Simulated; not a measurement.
# SeHGeCa, PBE: a self-consistent calculation at fixed positions

Program: an electronic-structure code (development build), plane waves with its own PAW datasets. The cell is a known structure type with other elements put in, then strained and with its atoms displaced. It was generated, and needn't be a real material.

## Input

Lengths are in Å, energies in eV and positions fractional. Keys for the starting density, mixing and convergence are left out.

```yaml
crystal:
  lattice:
    - [2.146648, 3.713142, -0.130692]
    - [-2.025276, 3.643068, -0.102595]
    - [-0.032487, -0.155734, 4.945078]
  atoms:
    - { symbol: Se, position: [0.63585, 0.658818, 0.559536] }
    - { symbol: H, position: [0.681201, 0.668041, 0.923701] }
    - { symbol: Ge, position: [0.295322, 0.359638, 0.442499] }
    - { symbol: Ca, position: [0.980795, 0.028841, 0.978413] }
kpoints:
  mp_grid: { grid: [5, 5, 4], shift: [0.5, 0.5, 0.5] }
magnetization:
  spin_polarized: false
scf:
  occupations: { method: fermi_dirac }
  lower_state_search: "off"
hamiltonian:
  pseudopotentials: { kind: paw }
  xc: pbe
basis:
  ecutwfc: 420
```

## Result

- Free energy: -11596.5919 eV per cell, -2899.1480 eV per atom (its zero depends on the PAW datasets)
- Energy extrapolated to zero smearing: -11596.5569 eV per cell
- Valence electrons: 41
- k-points at the start of the run: 50
- Spin: not polarised

Electrons near each atom are the smooth valence density's integral over a sphere (radii in Å: Se 1.40, H 0.66, Ge 1.40, Ca 1.40). The spheres may overlap, only waves up to 11 Å⁻¹ are summed, and the values aren't ionic charges.

| Atom | Electrons |
|---|---|
| Se 1 | 15.18 |
| H 2 | 0.64 |
| Ge 3 | 12.98 |
| Ca 4 | 8.41 |

Long-wave Fourier components of the smooth valence density, as its integral over the cell times exp(-iG·r), in electrons:

| h k l | d, Å | Re | Im |
|---|---|---|---|
| 0 0 1 | 4.937 | -15.5 | 2.13 |
| 1 0 0 | 3.678 | -4.91 | 0.34 |
| 1 1 0 | 3.671 | -3.44 | -3.82 |
| 0 1 0 | 3.576 | -7.41 | 1.39 |
| 1 1 -1 | 3.039 | 6.16 | -0.04 |
| 1 0 -1 | 3.010 | 21.1 | 3.30 |
| 0 1 -1 | 2.925 | 22.0 | -2.54 |
| 1 0 1 | 2.892 | 7.57 | 1.27 |
| 0 1 1 | 2.868 | 9.92 | -1.27 |
| 1 1 1 | 2.861 | 19.3 | 2.74 |
| 0 0 2 | 2.469 | 18.1 | 0.79 |
| 2 1 0 | 2.142 | 19.3 | 6.05 |
| 1 1 -2 | 2.111 | 7.88 | -1.14 |
| 1 0 -2 | 2.091 | -10.4 | -3.31 |

This state isn't known to be the ground state.
